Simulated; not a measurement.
# CeBi3V, PBEsol: a self-consistent calculation at fixed positions

Program: an electronic-structure code (development build), plane waves with its own PAW datasets. The cell is a known structure type with other elements put in, at an estimated volume. It was generated, and needn't be a real material.

## Input

Lengths are in Å, energies in eV and positions fractional. Keys for the starting density, mixing and convergence are left out.

```yaml
crystal:
  lattice:
    - [5.062303, 0.0, 0.0]
    - [0.0, 5.062303, 0.0]
    - [0.0, 0.0, 5.062303]
  atoms:
    - { symbol: Ce, position: [0.0, 0.0, 0.0] }
    - { symbol: Bi, position: [0.5, 0.5, 0.0] }
    - { symbol: Bi, position: [0.0, 0.5, 0.5] }
    - { symbol: Bi, position: [0.5, 0.0, 0.5] }
    - { symbol: V, position: [0.5, 0.5, 0.5] }
kpoints:
  mp_grid: { grid: [4, 4, 4], shift: [0.0, 0.0, 0.0] }
magnetization:
  spin_polarized: false
scf:
  occupations: { method: fermi_dirac, width: 0.1005 }
  lower_state_search: "off"
hamiltonian:
  pseudopotentials: { kind: paw }
  xc: pbesol
basis:
  ecutwfc: 420
```

## Result

- Free energy: -46095.1163 eV per cell, -9219.0233 eV per atom (its zero depends on the PAW datasets)
- Energy extrapolated to zero smearing: -46094.9365 eV per cell
- Valence electrons: 70
- k-points at the start of the run: 10
- Spin: not polarised

Electrons near each atom are the smooth valence density's integral over a sphere (radii in Å: Ce 1.40, Bi 1.40, V 1.40). The spheres may overlap, only waves up to 11 Å⁻¹ are summed, and the values aren't ionic charges.

| Atom | Electrons |
|---|---|
| Ce 1 | 9.28 |
| Bi 2 | 13.08 |
| Bi 3 | 13.08 |
| Bi 4 | 13.08 |
| V 5 | 12.82 |

Long-wave Fourier components of the smooth valence density, as its integral over the cell times exp(-iG·r), in electrons:

| h k l | d, Å | Re | Im |
|---|---|---|---|
| 0 0 1 | 5.062 | -14.5 | 0.00 |
| 0 1 0 | 5.062 | -14.5 | 0.00 |
| 1 0 0 | 5.062 | -14.5 | 0.00 |
| 0 1 1 | 3.580 | 5.94 | 0.00 |
| 0 1 -1 | 3.580 | 5.94 | 0.00 |
| 1 0 1 | 3.580 | 5.94 | 0.00 |
| 1 0 -1 | 3.580 | 5.94 | 0.00 |
| 1 1 0 | 3.580 | 5.94 | 0.00 |
| 1 -1 0 | 3.580 | 5.94 | 0.00 |
| 1 1 1 | 2.923 | 19.1 | 0.00 |
| 1 1 -1 | 2.923 | 19.1 | 0.00 |
| 1 -1 1 | 2.923 | 19.1 | 0.00 |
| 1 -1 -1 | 2.923 | 19.1 | 0.00 |
| 0 0 2 | 2.531 | 29.7 | 0.00 |

This state isn't known to be the ground state.
